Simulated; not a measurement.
# ReAg2I6, r2SCAN: a self-consistent calculation at fixed positions

Program: an electronic-structure code (development build), plane waves with its own PAW datasets. The cell is a known structure type with other elements put in, then strained and with its atoms displaced. It was generated, and needn't be a real material.

## Input

Lengths are in Å, energies in eV and positions fractional. Keys for the starting density, mixing and convergence are left out.

```yaml
crystal:
  lattice:
    - [7.365003, -0.052233, -0.011369]
    - [-3.727736, 6.413071, 0.012095]
    - [-3.707226, 2.161381, 6.309401]
  atoms:
    - { symbol: Re, position: [0.486234, 0.519963, 0.470867] }
    - { symbol: Ag, position: [0.801538, 0.238633, 0.289643] }
    - { symbol: Ag, position: [0.211363, 0.770654, 0.716033] }
    - { symbol: I, position: [0.416189, 0.319845, 0.27115] }
    - { symbol: I, position: [0.74446, 0.827593, 0.277727] }
    - { symbol: I, position: [0.132682, 0.5977, 0.269222] }
    - { symbol: I, position: [0.59116, 0.713595, 0.734666] }
    - { symbol: I, position: [0.264325, 0.144997, 0.75272] }
    - { symbol: I, position: [0.848426, 0.379898, 0.747936] }
kpoints:
  mp_grid: { grid: [3, 3, 3], shift: [0.5, 0.5, 0.0] }
magnetization:
  spin_polarized: false
scf:
  occupations: { method: fermi_dirac, width: 0.0499 }
  lower_state_search: "off"
hamiltonian:
  pseudopotentials: { kind: paw }
  xc: r2scan
basis:
  ecutwfc: 500
```

## Result

- Free energy: -71255.3618 eV per cell, -7917.2624 eV per atom (its zero depends on the PAW datasets)
- Energy extrapolated to zero smearing: -71255.3211 eV per cell
- Valence electrons: 155
- k-points at the start of the run: 14
- Spin: not polarised

Electrons near each atom are the smooth valence density's integral over a sphere (radii in Å: Re 1.40, Ag 1.40, I 1.40). The spheres may overlap, only waves up to 11 Å⁻¹ are summed, and the values aren't ionic charges.

| Atom | Electrons |
|---|---|
| Re 1 | 14.03 |
| Ag 2 | 17.97 |
| Ag 3 | 17.95 |
| I 4 | 15.30 |
| I 5 | 15.22 |
| I 6 | 15.26 |
| I 7 | 15.14 |
| I 8 | 15.12 |
| I 9 | 15.12 |

Long-wave Fourier components of the smooth valence density, as its integral over the cell times exp(-iG·r), in electrons:

| h k l | d, Å | Re | Im |
|---|---|---|---|
| 0 0 1 | 6.301 | -28.2 | -1.62 |
| 1 -1 -1 | 6.085 | -25.4 | 1.36 |
| 0 1 0 | 6.047 | -25.5 | 2.24 |
| 1 0 0 | 6.009 | -11.5 | 0.25 |
| 1 -1 0 | 5.301 | -2.03 | 2.42 |
| 0 1 1 | 5.297 | -4.06 | 5.45 |
| 1 0 -1 | 5.270 | -10.7 | -0.07 |
| 1 -1 -2 | 3.813 | 24.6 | -2.46 |
| 0 1 -1 | 3.796 | 25.8 | -11.0 |
| 1 0 1 | 3.786 | 28.9 | -1.35 |
| 1 -2 -1 | 3.709 | 9.41 | -2.58 |
| 2 -1 -1 | 3.682 | -1.70 | -1.07 |
| 1 1 0 | 3.663 | 12.5 | -2.99 |
| 0 1 2 | 3.256 | 12.6 | -3.49 |

This state isn't known to be the ground state.
